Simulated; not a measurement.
# Pr2Co2AlC, r2SCAN: a self-consistent calculation at fixed positions

Program: an electronic-structure code (development build), plane waves with its own PAW datasets. The cell matches entry 7713550 of the Crystallography Open Database, at 1.031 times its volume per atom.

## Input

Lengths are in Å, energies in eV and positions fractional. Keys for the starting density, mixing and convergence are left out.

```yaml
crystal:
  lattice:
    - [-2.085858, 3.089232, 4.467748]
    - [4.171716, 0.0, 0.0]
    - [2.085858, 3.089232, -4.467748]
  atoms:
    - { symbol: Pr, position: [0.19019, 0.69019, 0.80981] }
    - { symbol: Pr, position: [0.80981, 0.30981, 0.19019] }
    - { symbol: Co, position: [0.29263, 0.0, 0.29263] }
    - { symbol: Co, position: [0.70737, 0.0, 0.70737] }
    - { symbol: Al, position: [0.5, 0.5, 0.5] }
    - { symbol: C, position: [0.0, 0.0, 0.0] }
kpoints:
  mp_grid: { grid: [4, 5, 4], shift: [0.0, 0.5, 0.0] }
magnetization:
  spin_polarized: false
scf:
  occupations: { method: fermi_dirac }
  lower_state_search: standard
hamiltonian:
  pseudopotentials: { kind: paw }
  xc: r2scan
basis:
  ecutwfc: 500
```

## Result

- Free energy: -24951.5778 eV per cell, -4158.5963 eV per atom (its zero depends on the PAW datasets)
- Energy extrapolated to zero smearing: -24951.1954 eV per cell
- Valence electrons: 67
- k-points at the start of the run: 27
- Spin: not polarised

Electrons near each atom are the smooth valence density's integral over a sphere (radii in Å: Pr 1.40, Co 1.39, Al 1.40, C 1.06). The spheres may overlap, only waves up to 11 Å⁻¹ are summed, and the values aren't ionic charges.

| Atom | Electrons |
|---|---|
| Pr 1 | 10.37 |
| Pr 2 | 10.37 |
| Co 3 | 17.15 |
| Co 4 | 17.15 |
| Al 5 | 2.26 |
| C 6 | 3.92 |

Long-wave Fourier components of the smooth valence density, as its integral over the cell times exp(-iG·r), in electrons:

| h k l | d, Å | Re | Im |
|---|---|---|---|
| 0 0 1 | 5.082 | 0.36 | 0.00 |
| 1 0 0 | 5.082 | 0.36 | 0.00 |
| 1 0 -1 | 4.468 | 21.9 | 0.00 |
| 0 1 0 | 3.780 | 24.4 | 0.00 |
| 1 -1 -1 | 3.780 | 24.4 | 0.00 |
| 0 1 1 | 3.457 | -17.0 | 0.00 |
| 1 -1 0 | 3.457 | -17.0 | 0.00 |
| 1 0 1 | 3.089 | -7.40 | 0.00 |
| 0 1 -1 | 2.734 | 3.18 | 0.00 |
| 1 1 0 | 2.734 | 3.18 | 0.00 |
| 1 -1 -2 | 2.734 | 3.18 | 0.00 |
| 2 -1 -1 | 2.734 | 3.18 | 0.00 |
| 1 0 -2 | 2.683 | -12.9 | 0.00 |
| 2 0 -1 | 2.683 | -12.9 | 0.00 |

This state isn't known to be the ground state.
